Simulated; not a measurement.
# I2La2, PBE: a self-consistent calculation at fixed positions

Program: an electronic-structure code (development build), plane waves with its own PAW datasets. The cell is strained, with displaced atoms. It was generated, and needn't be a real material.

## Input

Lengths are in Å, energies in eV and positions fractional. Keys for the starting density, mixing and convergence are left out.

```yaml
crystal:
  lattice:
    - [3.919433, -0.002686, -0.003785]
    - [-1.962043, 3.401012, -0.016238]
    - [-0.009356, -0.051748, 9.61016]
  atoms:
    - { symbol: I, position: [0.369752, 0.759608, 0.214098] }
    - { symbol: I, position: [0.577702, 0.290052, 0.74106] }
    - { symbol: La, position: [0.951934, 0.01192, 0.973677] }
    - { symbol: La, position: [0.990826, 0.989271, 0.535527] }
kpoints:
  mp_grid: { grid: [5, 5, 2], shift: [0.0, 0.5, 0.0] }
magnetization:
  spin_polarized: false
scf:
  occupations: { method: fermi_dirac }
  lower_state_search: "off"
hamiltonian:
  pseudopotentials: { kind: paw }
  xc: pbe
basis:
  ecutwfc: 420
```

## Result

- Free energy: -27529.2353 eV per cell, -6882.3088 eV per atom (its zero depends on the PAW datasets)
- Energy extrapolated to zero smearing: -27529.1929 eV per cell
- Valence electrons: 56
- k-points at the start of the run: 26
- Spin: not polarised

Electrons near each atom are the smooth valence density's integral over a sphere (radii in Å: I 1.40, La 1.40). The spheres may overlap, only waves up to 11 Å⁻¹ are summed, and the values aren't ionic charges.

| Atom | Electrons |
|---|---|
| I 1 | 15.16 |
| I 2 | 15.32 |
| La 3 | 8.32 |
| La 4 | 8.35 |

Long-wave Fourier components of the smooth valence density, as its integral over the cell times exp(-iG·r), in electrons:

| h k l | d, Å | Re | Im |
|---|---|---|---|
| 0 0 1 | 9.610 | 2.81 | 4.16 |
| 0 0 2 | 4.805 | -12.5 | -8.30 |
| 0 1 0 | 3.400 | 7.57 | 0.32 |
| 1 -1 0 | 3.398 | -1.93 | -1.97 |
| 1 0 0 | 3.394 | -8.11 | -1.25 |
| 0 1 -1 | 3.216 | -20.4 | 3.89 |
| 1 -1 1 | 3.207 | 14.8 | 11.0 |
| 1 0 -1 | 3.207 | 11.6 | -0.41 |
| 0 0 3 | 3.203 | -4.51 | 2.98 |
| 1 -1 -1 | 3.200 | -18.6 | -3.44 |
| 0 1 1 | 3.194 | 21.0 | 0.84 |
| 1 0 1 | 3.193 | -14.0 | -1.54 |
| 0 1 -2 | 2.789 | 4.95 | 0.97 |
| 1 0 -2 | 2.781 | 23.0 | -0.36 |

This state isn't known to be the ground state.
